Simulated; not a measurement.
# H4I6O2K2, r2SCAN: a self-consistent calculation at fixed positions

Program: an electronic-structure code (development build), plane waves with its own PAW datasets. The cell is strained, with displaced atoms. It was generated, and needn't be a real material.

## Input

Lengths are in Å, energies in eV and positions fractional. Keys for the starting density, mixing and convergence are left out.

```yaml
crystal:
  lattice:
    - [4.509336, 0.021478, 0.000927]
    - [0.046617, 9.75774, 0.100252]
    - [0.309883, 0.087741, 8.431057]
  atoms:
    - { symbol: H, position: [0.388517, 0.790698, 0.376906] }
    - { symbol: H, position: [0.857679, 0.216308, 0.857413] }
    - { symbol: H, position: [0.380134, 0.649066, 0.343755] }
    - { symbol: H, position: [0.881151, 0.351026, 0.841382] }
    - { symbol: I, position: [0.387881, 0.029262, 0.983907] }
    - { symbol: I, position: [0.878532, 0.97021, 0.498221] }
    - { symbol: O, position: [0.409575, 0.734406, 0.298542] }
    - { symbol: O, position: [0.880125, 0.267276, 0.799256] }
    - { symbol: I, position: [0.92629, 0.44614, 0.413599] }
    - { symbol: I, position: [0.43927, 0.552211, 0.906769] }
    - { symbol: K, position: [0.916539, 0.775469, 0.125814] }
    - { symbol: K, position: [0.415243, 0.229713, 0.631897] }
    - { symbol: I, position: [0.182522, 0.240263, 0.210809] }
    - { symbol: I, position: [0.664993, 0.757895, 0.700945] }
kpoints:
  mp_grid: { grid: [4, 2, 2], shift: [0.5, 0.0, 0.5] }
magnetization:
  spin_polarized: false
scf:
  occupations: { method: fermi_dirac, width: 0.0598 }
  lower_state_search: "off"
hamiltonian:
  pseudopotentials: { kind: paw }
  xc: r2scan
basis:
  ecutwfc: 500
```

## Result

- Free energy: -49457.6987 eV per cell, -3532.6928 eV per atom (its zero depends on the PAW datasets)
- Energy extrapolated to zero smearing: -49457.6987 eV per cell
- Valence electrons: 136
- k-points at the start of the run: 8
- Spin: not polarised

Electrons near each atom are the smooth valence density's integral over a sphere (radii in Å: H 0.66, I 1.40, O 0.95, K 1.40). The spheres may overlap, only waves up to 11 Å⁻¹ are summed, and the values aren't ionic charges.

| Atom | Electrons |
|---|---|
| H 1 | 1.35 |
| H 2 | 2.09 |
| H 3 | 1.19 |
| H 4 | 1.25 |
| I 5 | 15.09 |
| I 6 | 15.12 |
| O 7 | 6.16 |
| O 8 | 6.36 |
| I 9 | 15.09 |
| I 10 | 15.12 |
| K 11 | 7.83 |
| K 12 | 7.84 |
| I 13 | 15.00 |
| I 14 | 15.05 |

Long-wave Fourier components of the smooth valence density, as the integral over the cell of the density times exp(-iG·r), in electrons:

| h k l | d, Å | Re | Im |
|---|---|---|---|
| 0 1 0 | 9.756 | 3.52 | -0.15 |
| 0 0 1 | 8.430 | -1.20 | 2.01 |
| 0 1 1 | 6.444 | -9.14 | 0.18 |
| 0 1 -1 | 6.315 | 9.77 | -0.59 |
| 0 2 0 | 4.878 | -5.70 | 0.59 |
| 1 0 0 | 4.506 | -2.90 | 1.74 |
| 0 2 1 | 4.260 | 6.83 | -18.6 |
| 0 0 2 | 4.215 | 4.64 | 8.35 |
| 0 2 -1 | 4.185 | -5.59 | -21.2 |
| 1 1 0 | 4.105 | -20.0 | -15.1 |
| 1 -1 0 | 4.077 | 20.1 | 14.0 |
| 1 0 1 | 4.036 | -41.1 | -46.5 |
| 1 0 -1 | 3.914 | -5.74 | -1.31 |
| 0 1 2 | 3.898 | 15.5 | -20.4 |

This state isn't known to be the ground state.
